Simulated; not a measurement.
# P2Fe2Se6, r2SCAN: a self-consistent calculation at fixed positions

Program: an electronic-structure code (development build), plane waves with its own PAW datasets. The cell is strained, with displaced atoms. It was generated, and needn't be a real material.

## Input

Lengths are in Å, energies in eV and positions fractional. Keys for the starting density, mixing and convergence are left out.

```yaml
crystal:
  lattice:
    - [6.186404, 0.040866, 0.033847]
    - [-3.057811, 5.37804, -0.049717]
    - [-3.045748, 1.739166, 6.508994]
  atoms:
    - { symbol: P, position: [0.554133, 0.450703, 0.669623] }
    - { symbol: Fe, position: [0.848937, 0.175835, 0.485651] }
    - { symbol: Fe, position: [0.167571, 0.840788, 0.510222] }
    - { symbol: Se, position: [0.566262, 0.065606, 0.737238] }
    - { symbol: Se, position: [0.941555, 0.775, 0.737209] }
    - { symbol: Se, position: [0.235515, 0.423639, 0.757956] }
    - { symbol: P, position: [0.441774, 0.553511, 0.333471] }
    - { symbol: Se, position: [0.408258, 0.92253, 0.253453] }
    - { symbol: Se, position: [0.080135, 0.251982, 0.247537] }
    - { symbol: Se, position: [0.770438, 0.592724, 0.249546] }
kpoints:
  mp_grid: { grid: [4, 4, 3], shift: [0.5, 0.0, 0.5] }
magnetization:
  spin_polarized: false
scf:
  occupations: { method: methfessel_paxton, width: 0.0375 }
  lower_state_search: "off"
hamiltonian:
  pseudopotentials: { kind: paw }
  xc: r2scan
basis:
  ecutwfc: 500
```

## Result

- Free energy: -43359.2951 eV per cell, -4335.9295 eV per atom (its zero depends on the PAW datasets)
- Energy extrapolated to zero smearing: -43359.2951 eV per cell
- Valence electrons: 138
- k-points at the start of the run: 24
- Spin: not polarised

Electrons near each atom are the smooth valence density's integral over a sphere (radii in Å: P 1.39, Fe 1.40, Se 1.40). The spheres may overlap, only waves up to 11 Å⁻¹ are summed, and the values aren't ionic charges.

| Atom | Electrons |
|---|---|
| P 1 | 4.94 |
| Fe 2 | 15.39 |
| Fe 3 | 15.55 |
| Se 4 | 15.06 |
| Se 5 | 15.09 |
| Se 6 | 15.04 |
| P 7 | 5.14 |
| Se 8 | 15.08 |
| Se 9 | 15.17 |
| Se 10 | 15.06 |

Long-wave Fourier components of the smooth valence density, as its integral over the cell times exp(-iG·r), in electrons:

| h k l | d, Å | Re | Im |
|---|---|---|---|
| 0 0 1 | 6.536 | -34.9 | -0.46 |
| 0 1 0 | 5.221 | 10.6 | 1.37 |
| 1 0 0 | 5.209 | 12.6 | -4.57 |
| 1 -1 -1 | 5.129 | 8.43 | 1.87 |
| 1 0 -1 | 4.722 | -13.9 | 0.55 |
| 1 -1 0 | 4.718 | -10.6 | -0.47 |
| 0 1 1 | 4.704 | -14.2 | 1.23 |
| 0 1 -1 | 3.651 | -10.3 | -2.26 |
| 1 0 1 | 3.635 | -8.23 | -1.43 |
| 1 -1 -2 | 3.583 | -2.47 | -0.05 |
| 0 0 2 | 3.268 | -46.2 | -1.80 |
| 1 -1 1 | 3.184 | 12.2 | 1.25 |
| 1 0 -2 | 3.167 | 10.5 | 2.51 |
| 0 1 2 | 3.154 | 14.1 | -4.34 |

This state isn't known to be the ground state.
